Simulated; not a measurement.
# Hg6, a composed functional: a self-consistent calculation at fixed positions

Program: an electronic-structure code (development build), plane waves with its own PAW datasets. The cell matches entry 1538509 of the Crystallography Open Database, at 0.984 times its volume per atom.

## Input

Lengths are in Å, energies in eV and positions fractional. Keys for the starting density, mixing and convergence are left out.

```yaml
crystal:
  lattice:
    - [4.51506101, 0.0, 0.0]
    - [-2.2575305, 3.91016217, 0.0]
    - [0.0, 0.0, 7.69748287]
  atoms:
    - { symbol: Hg, position: [0.0, 0.0, 0.25] }
    - { symbol: Hg, position: [0.0, 0.0, 0.75] }
    - { symbol: Hg, position: [0.6667, 0.3333, 0.0] }
    - { symbol: Hg, position: [0.3333, 0.6667, 0.25] }
    - { symbol: Hg, position: [0.3334, 0.6667, 0.75] }
    - { symbol: Hg, position: [0.6667, 0.3333, 0.5] }
kpoints:
  mp_grid: { grid: [5, 5, 3], shift: [0.0, 0.0, 0.5] }
magnetization:
  spin_polarized: false
scf:
  occupations: { method: fermi_dirac }
  lower_state_search: "off"
hamiltonian:
  pseudopotentials: { kind: paw }
  xc: { exchange: { rpbe: 0.77, pbe: 0.23 }, correlation: vwn5 }
basis:
  ecutwfc: 420
```

## Result

- Free energy: -83517.2752 eV per cell, -13919.5459 eV per atom (its zero depends on the PAW datasets)
- Energy extrapolated to zero smearing: -83517.2071 eV per cell
- Valence electrons: 120
- k-points at the start of the run: 26
- Spin: not polarised

Electrons near each atom are the smooth valence density's integral over a sphere (radii in Å: Hg 1.40). The spheres may overlap, only waves up to 11 Å⁻¹ are summed, and the values aren't ionic charges.

| Atom | Electrons |
|---|---|
| Hg 1 | 18.80 |
| Hg 2 | 18.80 |
| Hg 3 | 18.60 |
| Hg 4 | 18.80 |
| Hg 5 | 18.80 |
| Hg 6 | 18.60 |

Long-wave Fourier components of the smooth valence density, as its integral over the cell times exp(-iG·r), in electrons:

| h k l | d, Å | Re | Im |
|---|---|---|---|
| 0 1 0 | 3.910 | -0.03 | -0.07 |
| 1 0 0 | 3.910 | -0.04 | 0.08 |
| 1 -1 0 | 3.910 | -0.05 | -0.07 |
| 0 0 2 | 3.849 | -29.6 | 0.00 |
| 0 1 2 | 2.743 | -23.1 | -40.1 |
| 0 1 -2 | 2.743 | -23.1 | -40.1 |
| 1 0 2 | 2.743 | -23.1 | 40.1 |
| 1 0 -2 | 2.743 | -23.1 | 40.1 |
| 1 -1 2 | 2.743 | -23.1 | -40.1 |
| 1 -1 -2 | 2.743 | -23.1 | -40.1 |
| 1 1 0 | 2.257 | 55.6 | -0.01 |
| 1 -2 0 | 2.257 | 55.6 | -0.01 |
| 2 -1 0 | 2.257 | 55.6 | -0.01 |
| 0 2 0 | 1.955 | -0.04 | 0.05 |

This state isn't known to be the ground state.
